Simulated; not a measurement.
# NaBa2ReF6, a composed functional: a self-consistent calculation at fixed positions

Program: an electronic-structure code (development build), plane waves with its own PAW datasets. The cell is a known structure type with other elements put in, at an estimated volume. It was generated, and needn't be a real material.

## Input

Lengths are in Å, energies in eV and positions fractional. Keys for the starting density, mixing and convergence are left out.

```yaml
crystal:
  lattice:
    - [0.0, 4.249635, 4.249635]
    - [4.249635, 0.0, 4.249635]
    - [4.249635, 4.249635, 0.0]
  atoms:
    - { symbol: Na, position: [0.5, 0.5, 0.5] }
    - { symbol: Ba, position: [0.25, 0.25, 0.25] }
    - { symbol: Ba, position: [0.75, 0.75, 0.75] }
    - { symbol: Re, position: [0.0, 0.0, 0.0] }
    - { symbol: F, position: [0.776, 0.224, 0.224] }
    - { symbol: F, position: [0.224, 0.776, 0.224] }
    - { symbol: F, position: [0.224, 0.776, 0.776] }
    - { symbol: F, position: [0.776, 0.224, 0.776] }
    - { symbol: F, position: [0.224, 0.224, 0.776] }
    - { symbol: F, position: [0.776, 0.776, 0.224] }
kpoints:
  mp_grid: { grid: [4, 4, 4], shift: [0.0, 0.0, 0.0] }
magnetization:
  spin_polarized: false
scf:
  occupations: { method: fermi_dirac }
  lower_state_search: "off"
hamiltonian:
  pseudopotentials: { kind: paw }
  xc: { exchange: r2scan, correlation: pbesol }
basis:
  ecutwfc: 500
```

## Result

- Free energy: -29206.1646 eV per cell, -2920.6165 eV per atom (its zero depends on the PAW datasets)
- Energy extrapolated to zero smearing: -29206.0518 eV per cell
- Valence electrons: 86
- k-points at the start of the run: 8
- Spin: not polarised

Electrons near each atom are the smooth valence density's integral over a sphere (radii in Å: Na 1.40, Ba 1.40, Re 1.40, F 0.96). The spheres may overlap, only waves up to 11 Å⁻¹ are summed, and the values aren't ionic charges.

| Atom | Electrons |
|---|---|
| Na 1 | 8.35 |
| Ba 2 | 7.38 |
| Ba 3 | 7.38 |
| Re 4 | 15.21 |
| F 5 | 6.84 |
| F 6 | 6.84 |
| F 7 | 6.84 |
| F 8 | 6.84 |
| F 9 | 6.84 |
| F 10 | 6.84 |

Long-wave Fourier components of the smooth valence density, as its integral over the cell times exp(-iG·r), in electrons:

| h k l | d, Å | Re | Im |
|---|---|---|---|
| 0 0 1 | 4.907 | 10.4 | 0.00 |
| 0 1 0 | 4.907 | 10.4 | 0.00 |
| 1 0 0 | 4.907 | 10.4 | 0.00 |
| 1 1 1 | 4.907 | 10.4 | 0.00 |
| 0 1 1 | 4.250 | 20.5 | 0.00 |
| 1 0 1 | 4.250 | 20.5 | 0.00 |
| 1 1 0 | 4.250 | 20.5 | 0.00 |
| 0 1 -1 | 3.005 | 12.0 | 0.00 |
| 1 0 -1 | 3.005 | 12.0 | 0.00 |
| 1 1 2 | 3.005 | 12.0 | 0.00 |
| 1 2 1 | 3.005 | 12.0 | 0.00 |
| 1 -1 0 | 3.005 | 12.0 | 0.00 |
| 2 1 1 | 3.005 | 12.0 | 0.00 |
| 0 1 2 | 2.563 | -0.67 | 0.00 |

This state isn't known to be the ground state.
